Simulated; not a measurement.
# Co2ScB4, PBE: a self-consistent calculation at fixed positions

Program: an electronic-structure code (development build), plane waves with its own PAW datasets. The cell is a known structure type with other elements put in, at an estimated volume. It was generated, and needn't be a real material.

## Input

Lengths are in Å, energies in eV and positions fractional. Keys for the starting density, mixing and convergence are left out.

```yaml
crystal:
  lattice:
    - [0.0, 0.0, 3.10104]
    - [3.163718, 0.0, 0.0]
    - [1.581859, 6.457931, -1.55052]
  atoms:
    - { symbol: Co, position: [0.18, 0.82, 0.36] }
    - { symbol: Co, position: [0.82, 0.18, 0.64] }
    - { symbol: Sc, position: [0.5, 0.0, 0.0] }
    - { symbol: B, position: [0.375, 0.625, 0.75] }
    - { symbol: B, position: [0.625, 0.375, 0.25] }
    - { symbol: B, position: [0.944, 0.556, 0.888] }
    - { symbol: B, position: [0.056, 0.444, 0.112] }
kpoints:
  mp_grid: { grid: [6, 6, 3], shift: [0.5, 0.5, 0.5] }
magnetization:
  spin_polarized: false
scf:
  occupations: { method: fermi_dirac }
  lower_state_search: "off"
hamiltonian:
  pseudopotentials: { kind: paw }
  xc: pbe
basis:
  ecutwfc: 420
```

## Result

- Free energy: -13012.4441 eV per cell, -1858.9206 eV per atom (its zero depends on the PAW datasets)
- Energy extrapolated to zero smearing: -13012.3503 eV per cell
- Valence electrons: 57
- k-points at the start of the run: 54
- Spin: not polarised

Electrons near each atom are the smooth valence density's integral over a sphere (radii in Å: Co 1.39, Sc 1.40, B 1.15). The spheres may overlap, only waves up to 11 Å⁻¹ are summed, and the values aren't ionic charges.

| Atom | Electrons |
|---|---|
| Co 1 | 16.72 |
| Co 2 | 16.72 |
| Sc 3 | 10.70 |
| B 4 | 3.10 |
| B 5 | 3.10 |
| B 6 | 3.79 |
| B 7 | 3.79 |

Long-wave Fourier components of the smooth valence density, as its integral over the cell times exp(-iG·r), in electrons:

| h k l | d, Å | Re | Im |
|---|---|---|---|
| 0 0 1 | 6.458 | -6.62 | 0.00 |
| 0 0 2 | 3.229 | -0.56 | 0.00 |
| 0 1 0 | 3.073 | 12.6 | 0.00 |
| 0 1 1 | 3.073 | 12.6 | 0.00 |
| 1 0 0 | 3.015 | 5.06 | 0.00 |
| 1 0 -1 | 3.015 | 5.06 | 0.00 |
| 0 1 2 | 2.549 | -16.5 | 0.00 |
| 0 1 -1 | 2.549 | -16.5 | 0.00 |
| 1 0 1 | 2.516 | -25.0 | 0.00 |
| 1 0 -2 | 2.516 | -25.0 | 0.00 |
| 1 1 0 | 2.215 | 15.8 | 0.00 |
| 1 -1 -1 | 2.215 | 15.8 | 0.00 |
| 0 0 3 | 2.153 | 21.6 | 0.00 |
| 1 1 1 | 2.095 | -17.9 | 0.00 |

This state isn't known to be the ground state.
